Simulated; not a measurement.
# Tl4Pt12, RPBE: a self-consistent calculation at fixed positions

Program: an electronic-structure code (development build), plane waves with its own PAW datasets. The cell is a known structure type with other elements put in, then strained and with its atoms displaced. It was generated, and needn't be a real material.

## Input

Lengths are in Å, energies in eV and positions fractional. Keys for the starting density, mixing and convergence are left out.

```yaml
crystal:
  lattice:
    - [6.066873, 0.022401, 0.04823]
    - [0.022401, 5.899279, -0.058119]
    - [0.069503, -0.083754, 8.269623]
  atoms:
    - { symbol: Tl, position: [0.967133, 0.492094, 0.281705] }
    - { symbol: Tl, position: [0.461324, 0.002744, 0.26689] }
    - { symbol: Tl, position: [0.522967, 0.972721, 0.767389] }
    - { symbol: Tl, position: [0.006135, 0.51382, 0.751503] }
    - { symbol: Pt, position: [0.203326, 0.71018, 0.990602] }
    - { symbol: Pt, position: [0.315951, 0.224369, 0.98134] }
    - { symbol: Pt, position: [0.747482, 0.253445, 0.998562] }
    - { symbol: Pt, position: [0.727612, 0.765079, 0.972708] }
    - { symbol: Pt, position: [0.012947, 0.966157, 0.237511] }
    - { symbol: Pt, position: [0.48879, 0.47632, 0.724015] }
    - { symbol: Pt, position: [0.980733, 0.955016, 0.763122] }
    - { symbol: Pt, position: [0.534576, 0.519063, 0.268079] }
    - { symbol: Pt, position: [0.232892, 0.795662, 0.496468] }
    - { symbol: Pt, position: [0.211568, 0.259004, 0.499079] }
    - { symbol: Pt, position: [0.721841, 0.229113, 0.476968] }
    - { symbol: Pt, position: [0.783641, 0.687939, 0.475094] }
kpoints:
  mp_grid: { grid: [3, 3, 2], shift: [0.0, 0.5, 0.0] }
magnetization:
  spin_polarized: false
scf:
  occupations: { method: fermi_dirac }
  lower_state_search: "off"
hamiltonian:
  pseudopotentials: { kind: paw }
  xc: rpbe
basis:
  ecutwfc: 420
```

## Result

- Free energy: -196271.6566 eV per cell, -12266.9785 eV per atom (its zero depends on the PAW datasets)
- Energy extrapolated to zero smearing: -196271.4452 eV per cell
- Valence electrons: 268
- k-points at the start of the run: 10
- Spin: not polarised

Electrons near each atom are the smooth valence density's integral over a sphere (radii in Å: Tl 1.40, Pt 1.40). The spheres may overlap, only waves up to 11 Å⁻¹ are summed, and the values aren't ionic charges.

| Atom | Electrons |
|---|---|
| Tl 1 | 11.79 |
| Tl 2 | 11.43 |
| Tl 3 | 11.53 |
| Tl 4 | 11.47 |
| Pt 5 | 16.86 |
| Pt 6 | 16.86 |
| Pt 7 | 16.81 |
| Pt 8 | 16.98 |
| Pt 9 | 16.85 |
| Pt 10 | 16.80 |
| Pt 11 | 16.96 |
| Pt 12 | 16.95 |
| Pt 13 | 16.92 |
| Pt 14 | 16.86 |
| Pt 15 | 16.91 |
| Pt 16 | 17.28 |

Long-wave Fourier components of the smooth valence density, as its integral over the cell times exp(-iG·r), in electrons:

| h k l | d, Å | Re | Im |
|---|---|---|---|
| 0 0 1 | 8.268 | -4.10 | 0.57 |
| 1 0 0 | 6.066 | 2.17 | 5.46 |
| 0 1 0 | 5.898 | -1.37 | 7.25 |
| 1 0 1 | 4.930 | -1.50 | 0.83 |
| 1 0 -1 | 4.853 | -8.51 | 2.89 |
| 0 1 -1 | 4.848 | 9.77 | 1.77 |
| 0 1 1 | 4.757 | 6.64 | 2.50 |
| 1 1 0 | 4.245 | 14.9 | 8.83 |
| 1 -1 0 | 4.213 | 14.0 | -25.1 |
| 0 0 2 | 4.134 | 18.4 | 24.9 |
| 1 -1 1 | 3.793 | -9.42 | 7.71 |
| 1 1 -1 | 3.781 | 15.0 | 17.7 |
| 1 1 1 | 3.772 | -16.6 | 9.45 |
| 1 -1 -1 | 3.715 | 7.67 | 1.40 |

This state isn't known to be the ground state.
